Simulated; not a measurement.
# Ag2Ga2Se4, ωPBEh: a self-consistent calculation at fixed positions

Program: an electronic-structure code (development build), plane waves with its own PAW datasets. The cell is strained, with displaced atoms. It was generated, and needn't be a real material.

## Input

Lengths are in Å, energies in eV and positions fractional. Keys for the starting density, mixing and convergence are left out.

```yaml
crystal:
  lattice:
    - [0.010545, 5.976222, 0.04839]
    - [6.019146, 0.010545, -0.004527]
    - [3.018957, 2.94944, -5.367568]
  atoms:
    - { symbol: Ag, position: [0.000996, 0.998897, 0.001921] }
    - { symbol: Ag, position: [0.77085, 0.268956, 0.483421] }
    - { symbol: Ga, position: [0.497715, 0.502321, 0.997762] }
    - { symbol: Ga, position: [0.234095, 0.741857, 0.512397] }
    - { symbol: Se, position: [0.361493, 0.409994, 0.758422] }
    - { symbol: Se, position: [0.592979, 0.117681, 0.244073] }
    - { symbol: Se, position: [0.872833, 0.840104, 0.750734] }
    - { symbol: Se, position: [0.153696, 0.609236, 0.258703] }
kpoints:
  mp_grid: { grid: [2, 3, 2], shift: [0, 0, 0] }
magnetization:
  spin_polarized: false
scf:
  occupations: { method: fermi_dirac }
hamiltonian:
  pseudopotentials: { kind: paw }
  xc: wpbeh
basis:
  ecutwfc: 420
```

## Result

The hybrid ran on the mesh above. Its free energy and density were then corrected to a 4×4×4 mesh, by adding the change that a PBE run showed between the two meshes.

- Free energy: -44634.6107 eV per cell, -5579.3263 eV per atom (its zero depends on the PAW datasets)
- Valence electrons: 128
- k-points at the start of the run: 8
- Spin: not polarised

Electrons near each atom are the smooth valence density's integral over a sphere (radii in Å: Ag 1.40, Ga 1.40, Se 1.40). The spheres may overlap, only waves up to 11 Å⁻¹ are summed, and the values aren't ionic charges.

| Atom | Electrons |
|---|---|
| Ag 1 | 18.09 |
| Ag 2 | 18.08 |
| Ga 3 | 12.17 |
| Ga 4 | 12.19 |
| Se 5 | 15.16 |
| Se 6 | 15.10 |
| Se 7 | 15.15 |
| Se 8 | 15.20 |

Long-wave Fourier components of the smooth valence density, as the integral over the cell of the density times exp(-iG·r), in electrons:

| h k l | d, Å | Re | Im |
|---|---|---|---|
| 0 0 1 | 5.389 | 0.68 | -0.90 |
| 1 0 0 | 5.263 | 5.56 | 0.48 |
| 0 1 1 | 5.259 | 0.72 | 0.20 |
| 0 1 0 | 5.252 | -2.02 | -1.17 |
| 1 0 1 | 5.191 | 0.19 | -1.03 |
| 1 1 1 | 4.248 | 0.10 | 2.82 |
| 1 -1 0 | 4.233 | -0.20 | 2.58 |
| 1 1 0 | 3.353 | 42.7 | 43.9 |
| 1 -1 -1 | 3.349 | 46.6 | -45.5 |
| 1 1 2 | 3.319 | 47.3 | -45.6 |
| 1 -1 1 | 3.309 | 47.0 | 45.8 |
| 1 0 -1 | 3.101 | 0.68 | -6.82 |
| 0 1 2 | 3.087 | 8.91 | -9.65 |
| 0 1 -1 | 3.083 | 12.1 | 6.20 |

This state isn't known to be the ground state.
